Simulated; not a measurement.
# Pr2O6Al2, PBE: a self-consistent calculation at fixed positions

Program: an electronic-structure code (development build), plane waves with its own PAW datasets. The cell matches entry 1521175 of the Crystallography Open Database, at 1.042 times its volume per atom.

## Input

Lengths are in Å, energies in eV and positions fractional. Keys for the starting density, mixing and convergence are left out.

```yaml
crystal:
  lattice:
    - [2.711827, 1.565677, 4.408675]
    - [-2.711827, 1.565677, 4.408675]
    - [0.0, -3.131343, 4.408675]
  atoms:
    - { symbol: Pr, position: [0.25, 0.25, 0.25] }
    - { symbol: Pr, position: [0.75, 0.75, 0.75] }
    - { symbol: O, position: [0.7887, 0.7113, 0.25] }
    - { symbol: O, position: [0.25, 0.7887, 0.7113] }
    - { symbol: O, position: [0.7113, 0.25, 0.7887] }
    - { symbol: O, position: [0.2113, 0.2887, 0.75] }
    - { symbol: O, position: [0.75, 0.2113, 0.2887] }
    - { symbol: O, position: [0.2887, 0.75, 0.2113] }
    - { symbol: Al, position: [0.0, 0.0, 0.0] }
    - { symbol: Al, position: [0.5, 0.5, 0.5] }
kpoints:
  mp_grid: { grid: [4, 4, 4], shift: [0.5, 0.5, 0.5] }
magnetization:
  spin_polarized: false
scf:
  occupations: { method: fermi_dirac }
  lower_state_search: "off"
hamiltonian:
  pseudopotentials: { kind: paw }
  xc: pbe
basis:
  ecutwfc: 420
```

## Result

- Free energy: -18364.5261 eV per cell, -1836.4526 eV per atom (its zero depends on the PAW datasets)
- Energy extrapolated to zero smearing: -18364.0454 eV per cell
- Valence electrons: 68
- k-points at the start of the run: 10
- Spin: not polarised

Electrons near each atom are the smooth valence density's integral over a sphere (radii in Å: Pr 1.40, O 0.95, Al 1.40). The spheres may overlap, only waves up to 11 Å⁻¹ are summed, and the values aren't ionic charges.

| Atom | Electrons |
|---|---|
| Pr 1 | 10.34 |
| Pr 2 | 10.34 |
| O 3 | 5.76 |
| O 4 | 5.76 |
| O 5 | 5.76 |
| O 6 | 5.76 |
| O 7 | 5.76 |
| O 8 | 5.76 |
| Al 9 | 3.68 |
| Al 10 | 3.68 |

Long-wave Fourier components of the smooth valence density, as its integral over the cell times exp(-iG·r), in electrons:

| h k l | d, Å | Re | Im |
|---|---|---|---|
| 0 1 1 | 3.829 | -3.30 | 0.00 |
| 1 0 1 | 3.829 | -3.30 | 0.00 |
| 1 1 0 | 3.829 | -3.30 | 0.00 |
| 0 1 -1 | 2.712 | 1.22 | 0.00 |
| 1 0 -1 | 2.712 | 1.22 | 0.00 |
| 1 -1 0 | 2.712 | 1.22 | 0.00 |
| 1 1 2 | 2.704 | 2.18 | 0.00 |
| 1 2 1 | 2.704 | 2.18 | 0.00 |
| 2 1 1 | 2.704 | 2.18 | 0.00 |
| 0 1 2 | 2.310 | 6.97 | 0.00 |
| 0 2 1 | 2.310 | -6.97 | 0.00 |
| 1 0 2 | 2.310 | -6.97 | 0.00 |
| 1 2 0 | 2.310 | 6.97 | 0.00 |
| 2 0 1 | 2.310 | 6.97 | 0.00 |

This state isn't known to be the ground state.
